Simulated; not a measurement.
# C8Sc6Ni2, r2SCAN: a self-consistent calculation at fixed positions

Program: an electronic-structure code (development build), plane waves with its own PAW datasets. The cell is a known structure type with other elements put in, at an estimated volume. It was generated, and needn't be a real material.

## Input

Lengths are in Å, energies in eV and positions fractional. Keys for the starting density, mixing and convergence are left out.

```yaml
crystal:
  lattice:
    - [5.484259, 0.0, 0.0]
    - [2.742129, -6.000611, 0.0]
    - [1.519029, 0.0, -5.26969]
  atoms:
    - { symbol: C, position: [0.2888, 0.2596, 0.9222] }
    - { symbol: C, position: [0.4516, 0.2596, 0.0778] }
    - { symbol: C, position: [0.7112, 0.7404, 0.0778] }
    - { symbol: C, position: [0.5484, 0.7404, 0.9222] }
    - { symbol: Sc, position: [0.3101, 0.3798, 0.5] }
    - { symbol: Sc, position: [0.6899, 0.6202, 0.5] }
    - { symbol: Sc, position: [0.7575, 0.0, 0.7575] }
    - { symbol: Sc, position: [0.2425, 0.0, 0.2425] }
    - { symbol: C, position: [0.0494, 0.742, 0.4205] }
    - { symbol: C, position: [0.2086, 0.742, 0.5795] }
    - { symbol: C, position: [0.9506, 0.258, 0.5795] }
    - { symbol: C, position: [0.7914, 0.258, 0.4205] }
    - { symbol: Ni, position: [0.26674, 0.0, 0.73315] }
    - { symbol: Ni, position: [0.73326, 0.0, 0.26685] }
    - { symbol: Sc, position: [0.18895, 0.6221, 0.0] }
    - { symbol: Sc, position: [0.81105, 0.3779, 0.0] }
kpoints:
  mp_grid: { grid: [4, 3, 4], shift: [0.5, 0.0, 0.0] }
magnetization:
  spin_polarized: false
scf:
  occupations: { method: fermi_dirac, width: 0.0128 }
  lower_state_search: "off"
hamiltonian:
  pseudopotentials: { kind: paw }
  xc: r2scan
basis:
  ecutwfc: 500
```

## Result

- Free energy: -26555.6228 eV per cell, -1659.7264 eV per atom (its zero depends on the PAW datasets)
- Energy extrapolated to zero smearing: -26555.6194 eV per cell
- Valence electrons: 134
- k-points at the start of the run: 24
- Spin: not polarised

Electrons near each atom are the smooth valence density's integral over a sphere (radii in Å: C 1.06, Sc 1.40, Ni 1.38). The spheres may overlap, only waves up to 11 Å⁻¹ are summed, and the values aren't ionic charges.

| Atom | Electrons |
|---|---|
| C 1 | 4.24 |
| C 2 | 4.24 |
| C 3 | 4.24 |
| C 4 | 4.24 |
| Sc 5 | 9.95 |
| Sc 6 | 9.95 |
| Sc 7 | 10.00 |
| Sc 8 | 10.00 |
| C 9 | 4.25 |
| C 10 | 4.25 |
| C 11 | 4.25 |
| C 12 | 4.25 |
| Ni 13 | 18.04 |
| Ni 14 | 18.04 |
| Sc 15 | 9.95 |
| Sc 16 | 9.95 |

Long-wave Fourier components of the smooth valence density, as the integral over the cell of the density times exp(-iG·r), in electrons:

| h k l | d, Å | Re | Im |
|---|---|---|---|
| 0 1 0 | 6.001 | 23.4 | 0.00 |
| 0 0 1 | 5.270 | -2.53 | 0.00 |
| 1 0 0 | 4.825 | -2.37 | 0.00 |
| 1 1 0 | 4.825 | -2.37 | 0.00 |
| 1 0 1 | 4.116 | 17.9 | 0.00 |
| 1 1 1 | 4.116 | 17.9 | 0.00 |
| 0 1 1 | 3.960 | -2.49 | 0.00 |
| 0 1 -1 | 3.960 | -2.49 | 0.00 |
| 1 -1 0 | 3.186 | -2.40 | 0.00 |
| 1 2 0 | 3.186 | -2.41 | 0.00 |
| 1 0 -1 | 3.180 | -17.9 | 0.00 |
| 1 1 -1 | 3.180 | -17.9 | 0.00 |
| 0 2 0 | 3.000 | 22.2 | 0.00 |
| 1 -1 1 | 2.954 | -0.60 | 0.00 |

This state isn't known to be the ground state. Spin polarisation was switched off, and a magnetic state may lie much lower.
